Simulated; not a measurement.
# F5SFeMg, PBE +U: a self-consistent calculation at fixed positions

Program: an electronic-structure code (development build), plane waves with its own PAW datasets. The cell is a crystal's, with a point defect. It was generated, and needn't be a real material.

## Input

Lengths are in Å, energies in eV and positions fractional. Keys for the starting density, mixing and convergence are left out.

```yaml
crystal:
  lattice:
    - [5.194314, 0.072364, -0.032647]
    - [-2.534488, 4.505295, -0.132145]
    - [-2.605306, 1.325151, 4.640164]
  atoms:
    - { symbol: F, position: [0.420827, 0.991359, 0.254935] }
    - { symbol: F, position: [0.009574, 0.18759, 0.236325] }
    - { symbol: F, position: [0.808312, 0.583557, 0.240316] }
    - { symbol: F, position: [0.590652, 0.028293, 0.751816] }
    - { symbol: S, position: [0.985765, 0.807683, 0.757025] }
    - { symbol: F, position: [0.184623, 0.421316, 0.744792] }
    - { symbol: Fe, position: [0.500077, 0.494431, 0.500386] }
    - { symbol: Mg, position: [0.001168, 0.988219, 0.998607] }
kpoints:
  mp_grid: { grid: [4, 4, 4], shift: [0.0, 0.0, 0.0] }
magnetization:
  spin_polarized: true
scf:
  occupations: { method: fermi_dirac }
hamiltonian:
  pseudopotentials: { kind: paw }
  xc: pbe
  hubbard: { projectors: atomic, sites: [{ species: Fe, l: d, u_eff: 2.69 }] }
basis:
  ecutwfc: 420
```

## Result

- Free energy: -11342.5586 eV per cell, -1417.8198 eV per atom (its zero depends on the PAW datasets)
- Energy extrapolated to zero smearing: -11342.5344 eV per cell
- Valence electrons: 67
- k-points at the start of the run: 36
- Spin: collinear
- Total spin moment of the cell: about 3.0 μB

Electrons near each atom are the smooth valence density's integral over a sphere (radii in Å: F 0.96, S 1.32, Fe 1.40, Mg 1.40). The spheres may overlap, only waves up to 11 Å⁻¹ are summed, and the values aren't ionic charges. The spin moments are the program's own, from other spheres that don't overlap.

| Atom | Electrons | Spin moment, μB |
|---|---|---|
| F 1 | 6.62 | 0.06 |
| F 2 | 6.63 | -0.07 |
| F 3 | 6.61 | 0.01 |
| F 4 | 6.62 | -0.03 |
| S 5 | 5.13 | -0.46 |
| F 6 | 6.60 | -0.04 |
| Fe 7 | 14.45 | 3.98 |
| Mg 8 | 10.52 | -0.01 |

Eigenvalues of the Hubbard occupation matrices (spin up; spin down):

- Fe 7 3d: 0.99 1.00 1.00 1.00 1.00; 0.06 0.09 0.11 0.28 0.53

Long-wave Fourier components of the smooth valence density, as its integral over the cell times exp(-iG·r), in electrons:

| h k l | d, Å | Re | Im |
|---|---|---|---|
| 0 0 1 | 4.666 | -4.14 | -2.19 |
| 0 1 0 | 4.397 | 0.50 | -2.59 |
| 1 0 0 | 4.282 | -0.73 | 0.56 |
| 1 -1 -1 | 4.217 | 4.20 | 1.10 |
| 1 0 -1 | 3.897 | 16.7 | 2.60 |
| 1 -1 0 | 3.796 | 14.6 | 0.99 |
| 0 1 1 | 3.697 | 18.4 | -0.44 |
| 0 1 -1 | 2.861 | 18.5 | 2.15 |
| 1 -1 -2 | 2.722 | 21.5 | -2.75 |
| 1 0 1 | 2.721 | 21.7 | -2.22 |
| 1 1 0 | 2.643 | 3.16 | -1.51 |
| 2 -1 -1 | 2.596 | 5.71 | 0.50 |
| 1 -2 -1 | 2.582 | 6.17 | -3.32 |
| 1 0 -2 | 2.432 | -5.48 | 0.77 |

This state isn't known to be the ground state.
